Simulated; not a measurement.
# Ge2Hf2O8, r2SCAN: a self-consistent calculation at fixed positions

Program: an electronic-structure code (development build), plane waves with its own PAW datasets. The cell matches entry 1001684 of the Crystallography Open Database, at 1.048 times its volume per atom.

## Input

Lengths are in Å, energies in eV and positions fractional. Keys for the starting density, mixing and convergence are left out.

```yaml
crystal:
  lattice:
    - [0.0, 4.938772, 0.0]
    - [4.938772, 0.0, 0.0]
    - [2.469386, 2.469386, -5.331374]
  atoms:
    - { symbol: Ge, position: [0.0, 0.0, 0.0] }
    - { symbol: Ge, position: [0.75, 0.25, 0.5] }
    - { symbol: Hf, position: [0.5, 0.5, 0.0] }
    - { symbol: Hf, position: [0.25, 0.75, 0.5] }
    - { symbol: O, position: [0.257, 0.3509, 0.8338] }
    - { symbol: O, position: [0.1009, 0.1592, 0.3338] }
    - { symbol: O, position: [0.9092, 0.8153, 0.8338] }
    - { symbol: O, position: [0.5653, 0.507, 0.3338] }
    - { symbol: O, position: [0.493, 0.8991, 0.6662] }
    - { symbol: O, position: [0.6491, 0.0908, 0.1662] }
    - { symbol: O, position: [0.8408, 0.4347, 0.6662] }
    - { symbol: O, position: [0.1847, 0.743, 0.1662] }
kpoints:
  mp_grid: { grid: [4, 4, 4], shift: [0.0, 0.0, 0.5] }
magnetization:
  spin_polarized: false
scf:
  occupations: { method: fermi_dirac, width: 0.051 }
  lower_state_search: "off"
hamiltonian:
  pseudopotentials: { kind: paw }
  xc: r2scan
basis:
  ecutwfc: 500
```

## Result

- Free energy: -44633.4704 eV per cell, -3719.4559 eV per atom (its zero depends on the PAW datasets)
- Energy extrapolated to zero smearing: -44633.4704 eV per cell
- Valence electrons: 128
- k-points at the start of the run: 12
- Spin: not polarised

Electrons near each atom are the smooth valence density's integral over a sphere (radii in Å: Ge 1.40, Hf 1.40, O 0.95). The spheres may overlap, only waves up to 11 Å⁻¹ are summed, and the values aren't ionic charges.

| Atom | Electrons |
|---|---|
| Ge 1 | 14.32 |
| Ge 2 | 14.32 |
| Hf 3 | 23.92 |
| Hf 4 | 23.92 |
| O 5 | 5.82 |
| O 6 | 5.82 |
| O 7 | 5.82 |
| O 8 | 5.82 |
| O 9 | 5.82 |
| O 10 | 5.82 |
| O 11 | 5.82 |
| O 12 | 5.82 |

Long-wave Fourier components of the smooth valence density, as its integral over the cell times exp(-iG·r), in electrons:

| h k l | d, Å | Re | Im |
|---|---|---|---|
| 0 1 0 | 4.481 | -9.52 | 9.52 |
| 0 1 1 | 4.481 | -9.52 | -9.52 |
| 1 0 0 | 4.481 | -9.52 | -9.52 |
| 1 0 1 | 4.481 | -9.52 | 9.52 |
| 1 1 0 | 2.921 | 51.6 | 0.00 |
| 1 1 2 | 2.921 | 51.6 | 0.00 |
| 1 -1 1 | 2.921 | 51.6 | 0.00 |
| 1 -1 -1 | 2.921 | 51.6 | 0.00 |
| 0 1 2 | 2.885 | -2.53 | 2.53 |
| 0 1 -1 | 2.885 | -2.53 | -2.53 |
| 1 0 2 | 2.885 | -2.53 | -2.53 |
| 1 0 -1 | 2.885 | -2.53 | 2.53 |
| 0 0 2 | 2.666 | 33.2 | 0.00 |
| 0 2 1 | 2.469 | 22.7 | 0.00 |

This state isn't known to be the ground state.
